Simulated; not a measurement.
# Ba4As2, PBE: a self-consistent calculation at fixed positions

Program: an electronic-structure code (development build), plane waves with its own PAW datasets. The cell is strained, with displaced atoms. It was generated, and needn't be a real material.

## Input

Lengths are in Å, energies in eV and positions fractional. Keys for the starting density, mixing and convergence are left out.

```yaml
crystal:
  lattice:
    - [-0.049695, 5.100961, 0.055858]
    - [5.022924, -0.049695, 0.087498]
    - [2.338568, 2.43112, -8.720042]
  atoms:
    - { symbol: Ba, position: [0.497662, 0.004392, 0.955383] }
    - { symbol: Ba, position: [0.015487, 0.496567, 0.98584] }
    - { symbol: Ba, position: [0.268113, 0.333392, 0.328145] }
    - { symbol: Ba, position: [0.715342, 0.624249, 0.699194] }
    - { symbol: As, position: [0.184929, 0.166869, 0.73575] }
    - { symbol: As, position: [0.890062, 0.900171, 0.283147] }
kpoints:
  mp_grid: { grid: [4, 4, 2], shift: [0.5, 0.5, 0.0] }
magnetization:
  spin_polarized: false
scf:
  occupations: { method: fermi_dirac }
  lower_state_search: "off"
hamiltonian:
  pseudopotentials: { kind: paw }
  xc: pbe
basis:
  ecutwfc: 420
```

## Result

- Free energy: -33513.7956 eV per cell, -5585.6326 eV per atom (its zero depends on the PAW datasets)
- Energy extrapolated to zero smearing: -33513.7498 eV per cell
- Valence electrons: 70
- k-points at the start of the run: 16
- Spin: not polarised

Electrons near each atom are the smooth valence density's integral over a sphere (radii in Å: Ba 1.40, As 1.40). The spheres may overlap, only waves up to 11 Å⁻¹ are summed, and the values aren't ionic charges.

| Atom | Electrons |
|---|---|
| Ba 1 | 7.52 |
| Ba 2 | 7.48 |
| Ba 3 | 7.36 |
| Ba 4 | 7.41 |
| As 5 | 14.08 |
| As 6 | 13.93 |

Long-wave Fourier components of the smooth valence density, as its integral over the cell times exp(-iG·r), in electrons:

| h k l | d, Å | Re | Im |
|---|---|---|---|
| 0 0 1 | 8.786 | 5.90 | 3.92 |
| 1 0 0 | 4.927 | 12.9 | -4.46 |
| 0 1 0 | 4.872 | 9.20 | -4.96 |
| 1 0 1 | 4.868 | 6.91 | -6.81 |
| 0 1 1 | 4.783 | 9.45 | -3.80 |
| 0 0 2 | 4.393 | -20.7 | 8.36 |
| 1 0 -1 | 3.889 | -10.8 | 5.39 |
| 0 1 -1 | 3.878 | -10.4 | 3.88 |
| 1 0 2 | 3.804 | -9.01 | 3.29 |
| 0 1 2 | 3.748 | -9.92 | 7.51 |
| 1 -1 0 | 3.614 | 21.6 | -0.88 |
| 1 1 1 | 3.542 | 19.3 | -11.3 |
| 1 -1 1 | 3.353 | -8.46 | -1.19 |
| 1 -1 -1 | 3.332 | -19.2 | 1.56 |

This state isn't known to be the ground state.
